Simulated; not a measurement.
# OB, a composed functional: a self-consistent calculation at fixed positions

Program: an electronic-structure code (development build), plane waves with its own PAW datasets. The cell is a known structure type with other elements put in, then strained and with its atoms displaced. It was generated, and needn't be a real material.

## Input

Lengths are in Å, energies in eV and positions fractional. Keys for the starting density, mixing and convergence are left out.

```yaml
crystal:
  lattice:
    - [0.05468, 1.719008, 1.794653]
    - [1.769654, -0.011287, 1.86062]
    - [1.771555, 1.786875, -0.013188]
  atoms:
    - { symbol: O, position: [0.008586, 0.027294, 0.975695] }
    - { symbol: B, position: [0.510386, 0.50871, 0.486726] }
kpoints:
  mp_grid: { grid: [6, 5, 5], shift: [0, 0, 0] }
magnetization:
  spin_polarized: false
scf:
  occupations: { method: fermi_dirac, width: 0.0361 }
hamiltonian:
  pseudopotentials: { kind: paw }
  xc:
    exchange: pbe
    correlation: pbe
    exx: { coeff: 0.389, omega: 0.136 }
basis:
  ecutwfc: 420
```

## Result

The hybrid ran on the mesh above. Its free energy and density were then corrected to a 9×8×8 mesh, by adding the change that a PBE run showed between the two meshes.

- Free energy: -717.8038 eV per cell, -358.9019 eV per atom (its zero depends on the PAW datasets)
- Valence electrons: 9
- k-points at the start of the run: 76
- Spin: not polarised

Electrons near each atom are the smooth valence density's integral over a sphere (radii in Å: O 0.95, B 1.15). The spheres may overlap, only waves up to 11 Å⁻¹ are summed, and the values aren't ionic charges.

| Atom | Electrons |
|---|---|
| O 1 | 5.93 |
| B 2 | 3.30 |

Long-wave Fourier components of the smooth valence density, as its integral over the cell times exp(-iG·r), in electrons:

| h k l | d, Å | Re | Im |
|---|---|---|---|
| 0 0 1 | 2.084 | 2.61 | 0.42 |
| 0 1 0 | 2.078 | 2.57 | -0.48 |
| 1 1 1 | 2.065 | 2.62 | -0.20 |
| 1 0 0 | 1.980 | 2.55 | -0.13 |
| 1 1 0 | 1.832 | 2.89 | -0.66 |
| 1 0 1 | 1.757 | 2.73 | 0.26 |
| 0 1 1 | 1.742 | 2.70 | -0.05 |
| 0 1 -1 | 1.297 | 1.16 | -0.41 |
| 1 2 1 | 1.282 | 1.13 | -0.30 |
| 1 1 2 | 1.258 | 1.07 | 0.09 |
| 1 0 -1 | 1.244 | 0.99 | -0.22 |
| 2 1 1 | 1.240 | 0.99 | -0.13 |
| 1 -1 0 | 1.217 | 0.92 | 0.12 |
| 1 2 0 | 1.115 | 0.77 | -0.29 |

This state isn't known to be the ground state.
